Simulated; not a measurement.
# Ni4Hf4, HSE06: a self-consistent calculation at fixed positions

Program: an electronic-structure code (development build), plane waves with its own PAW datasets. The cell is a known structure type with other elements put in, then strained and with its atoms displaced. It was generated, and needn't be a real material.

## Input

Lengths are in Å, energies in eV and positions fractional. Keys for the starting density, mixing and convergence are left out.

```yaml
crystal:
  lattice:
    - [6.456987, 0.07559, -0.113351]
    - [0.044637, 3.960526, 0.116869]
    - [-0.087945, 0.153551, 5.356803]
  atoms:
    - { symbol: Ni, position: [0.044988, 0.222514, 0.661975] }
    - { symbol: Ni, position: [0.466365, 0.768921, 0.130817] }
    - { symbol: Ni, position: [0.530679, 0.251987, 0.901673] }
    - { symbol: Ni, position: [0.980711, 0.717928, 0.353088] }
    - { symbol: Hf, position: [0.185626, 0.260423, 0.133284] }
    - { symbol: Hf, position: [0.277473, 0.790097, 0.592497] }
    - { symbol: Hf, position: [0.690936, 0.209236, 0.41848] }
    - { symbol: Hf, position: [0.815976, 0.761862, 0.844672] }
kpoints:
  mp_grid: { grid: [2, 3, 2], shift: [0, 0, 0] }
magnetization:
  spin_polarized: false
scf:
  occupations: { method: fermi_dirac }
hamiltonian:
  pseudopotentials: { kind: paw }
  xc: hse06
basis:
  ecutwfc: 420
```

## Result

The hybrid ran on the mesh above. Its free energy and density were then corrected to a 3×5×4 mesh, by adding the change that a PBE run showed between the two meshes.

- Free energy: -86238.6769 eV per cell, -10779.8346 eV per atom (its zero depends on the PAW datasets)
- Valence electrons: 176
- k-points at the start of the run: 8
- Spin: not polarised

Electrons near each atom are the smooth valence density's integral over a sphere (radii in Å: Ni 1.38, Hf 1.40). The spheres may overlap, only waves up to 11 Å⁻¹ are summed, and the values aren't ionic charges.

| Atom | Electrons |
|---|---|
| Ni 1 | 18.24 |
| Ni 2 | 17.92 |
| Ni 3 | 17.93 |
| Ni 4 | 18.15 |
| Hf 5 | 23.94 |
| Hf 6 | 24.07 |
| Hf 7 | 23.82 |
| Hf 8 | 23.88 |

Long-wave Fourier components of the smooth valence density, as its integral over the cell times exp(-iG·r), in electrons:

| h k l | d, Å | Re | Im |
|---|---|---|---|
| 1 0 0 | 6.453 | 6.06 | -4.34 |
| 0 0 1 | 5.348 | -4.71 | 1.60 |
| 1 0 -1 | 4.190 | -12.1 | -5.79 |
| 1 0 1 | 4.048 | -28.2 | 4.70 |
| 0 1 0 | 3.955 | 11.6 | -0.15 |
| 1 1 0 | 3.409 | -3.81 | 4.94 |
| 1 -1 0 | 3.336 | -4.94 | -3.37 |
| 0 1 1 | 3.273 | -11.8 | 0.82 |
| 2 0 0 | 3.226 | -3.41 | -9.61 |
| 0 1 -1 | 3.094 | -1.48 | -9.52 |
| 1 -1 -1 | 2.920 | 34.4 | -4.34 |
| 1 1 1 | 2.917 | -35.6 | 2.92 |
| 1 1 -1 | 2.834 | -38.9 | -5.24 |
| 2 0 -1 | 2.806 | 26.5 | 11.1 |

This state isn't known to be the ground state.
